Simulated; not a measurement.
# NH3, a composed functional: a self-consistent calculation at fixed positions

Program: an electronic-structure code (development build), plane waves with its own PAW datasets. The system is an isolated atom, molecule or cluster in a periodic box.

## Input

Lengths are in Å, energies in eV and positions fractional. Keys for the starting density, mixing and convergence are left out.

```yaml
crystal:
  lattice:
    - [9.826797, 0.0, 0.0]
    - [0.0, 9.457425, 0.0]
    - [0.0, 0.0, 9.421033]
  atoms:
    - { symbol: "N", position: [0.511740374, 0.46240388, 0.517547801] }
    - { symbol: H, position: [0.42217899, 0.438667735, 0.473396234] }
    - { symbol: H, position: [0.57782101, 0.475668875, 0.440362227] }
    - { symbol: H, position: [0.497554346, 0.561332265, 0.559637773] }
kpoints:
  mp_grid: { grid: [1, 1, 1], shift: [0.0, 0.0, 0.0] }
magnetization:
  spin_polarized: false
scf:
  occupations: { method: fermi_dirac }
  lower_state_search: "off"
hamiltonian:
  pseudopotentials: { kind: paw }
  xc: { exchange: pbe, correlation: pbe }
basis:
  ecutwfc: 420
```

## Result

- Free energy: -432.5909 eV per cell, -108.1477 eV per atom (its zero depends on the PAW datasets)
- Energy extrapolated to zero smearing: -432.5909 eV per cell
- Valence electrons: 8
- k-points at the start of the run: 1
- Spin: not polarised

Electrons near each atom are the smooth valence density's integral over a sphere (radii in Å: N 1.02, H 0.66). The spheres may overlap, only waves up to 11 Å⁻¹ are summed, and the values aren't ionic charges.

| Atom | Electrons |
|---|---|
| N 1 | 5.48 |
| H 2 | 1.00 |
| H 3 | 1.03 |
| H 4 | 0.95 |

Long-wave Fourier components of the smooth valence density, as its integral over the cell times exp(-iG·r), in electrons:

| h k l | d, Å | Re | Im |
|---|---|---|---|
| 1 0 0 | 9.827 | -7.48 | 0.40 |
| 0 1 0 | 9.457 | -7.35 | -1.39 |
| 0 0 1 | 9.421 | -7.47 | 0.49 |
| 1 1 0 | 6.814 | 6.93 | 0.90 |
| 1 -1 0 | 6.814 | 6.84 | -1.66 |
| 1 0 1 | 6.801 | 6.99 | -0.86 |
| 1 0 -1 | 6.801 | 6.99 | 0.15 |
| 0 1 1 | 6.675 | 6.88 | 0.88 |
| 0 1 -1 | 6.675 | 6.86 | 1.75 |
| 1 1 1 | 5.521 | -6.50 | -0.41 |
| 1 1 -1 | 5.521 | -6.46 | -1.34 |
| 1 -1 1 | 5.521 | -6.40 | 1.99 |
| 1 -1 -1 | 5.521 | -6.40 | 1.13 |
| 2 0 0 | 4.913 | 6.15 | -0.69 |

This state isn't known to be the ground state.
